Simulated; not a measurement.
# Yb4Os4Si4, r2SCAN: a self-consistent calculation at fixed positions

Program: an electronic-structure code (development build), plane waves with its own PAW datasets. The cell is a known structure type with other elements put in, then strained and with its atoms displaced. It was generated, and needn't be a real material.

## Input

Lengths are in Å, energies in eV and positions fractional. Keys for the starting density, mixing and convergence are left out.

```yaml
crystal:
  lattice:
    - [6.93076, -0.067839, 0.003861]
    - [-0.039436, 3.931705, -0.044981]
    - [0.004432, -0.08882, 7.784313]
  atoms:
    - { symbol: Yb, position: [0.0154, 0.239332, 0.675591] }
    - { symbol: Yb, position: [0.486979, 0.718098, 0.174753] }
    - { symbol: Yb, position: [0.543126, 0.271472, 0.80988] }
    - { symbol: Yb, position: [0.982263, 0.747396, 0.33999] }
    - { symbol: Os, position: [0.147382, 0.233462, 0.043238] }
    - { symbol: Os, position: [0.353304, 0.755792, 0.559158] }
    - { symbol: Os, position: [0.624787, 0.267304, 0.422927] }
    - { symbol: Os, position: [0.873006, 0.745262, 0.943599] }
    - { symbol: Si, position: [0.275397, 0.265174, 0.379863] }
    - { symbol: Si, position: [0.220385, 0.71924, 0.878528] }
    - { symbol: Si, position: [0.771022, 0.306487, 0.126271] }
    - { symbol: Si, position: [0.715196, 0.734684, 0.619222] }
kpoints:
  mp_grid: { grid: [3, 5, 3], shift: [0.0, 0.0, 0.0] }
magnetization:
  spin_polarized: false
scf:
  occupations: { method: methfessel_paxton, width: 0.0209 }
  lower_state_search: standard
hamiltonian:
  pseudopotentials: { kind: paw }
  xc: r2scan
basis:
  ecutwfc: 500
```

## Result

- Free energy: -103375.2300 eV per cell, -8614.6025 eV per atom (its zero depends on the PAW datasets)
- Energy extrapolated to zero smearing: -103375.2300 eV per cell
- Valence electrons: 176
- k-points at the start of the run: 23
- Spin: not polarised

Electrons near each atom are the smooth valence density's integral over a sphere (radii in Å: Yb 1.40, Os 1.40, Si 1.40). The spheres may overlap, only waves up to 11 Å⁻¹ are summed, and the values aren't ionic charges.

| Atom | Electrons |
|---|---|
| Yb 1 | 22.21 |
| Yb 2 | 22.24 |
| Yb 3 | 22.21 |
| Yb 4 | 22.18 |
| Os 5 | 14.94 |
| Os 6 | 14.95 |
| Os 7 | 14.99 |
| Os 8 | 14.96 |
| Si 9 | 3.83 |
| Si 10 | 3.89 |
| Si 11 | 3.79 |
| Si 12 | 3.74 |

Long-wave Fourier components of the smooth valence density, as its integral over the cell times exp(-iG·r), in electrons:

| h k l | d, Å | Re | Im |
|---|---|---|---|
| 0 0 1 | 7.783 | -2.55 | 1.54 |
| 1 0 0 | 6.930 | 0.24 | 1.91 |
| 1 0 1 | 5.178 | -4.59 | 4.52 |
| 1 0 -1 | 5.173 | -3.10 | -2.21 |
| 0 1 0 | 3.930 | -6.86 | 0.04 |
| 0 0 2 | 3.891 | -10.4 | 2.69 |
| 0 1 -1 | 3.541 | -45.6 | -3.53 |
| 0 1 1 | 3.477 | 41.7 | 1.93 |
| 2 0 0 | 3.465 | 55.6 | -6.14 |
| 1 -1 0 | 3.448 | 5.47 | -4.71 |
| 1 0 2 | 3.394 | -15.4 | -1.66 |
| 1 0 -2 | 3.392 | 29.0 | -10.2 |
| 1 1 0 | 3.390 | 9.77 | -1.21 |
| 1 -1 1 | 3.177 | 20.6 | -0.29 |

This state isn't known to be the ground state.
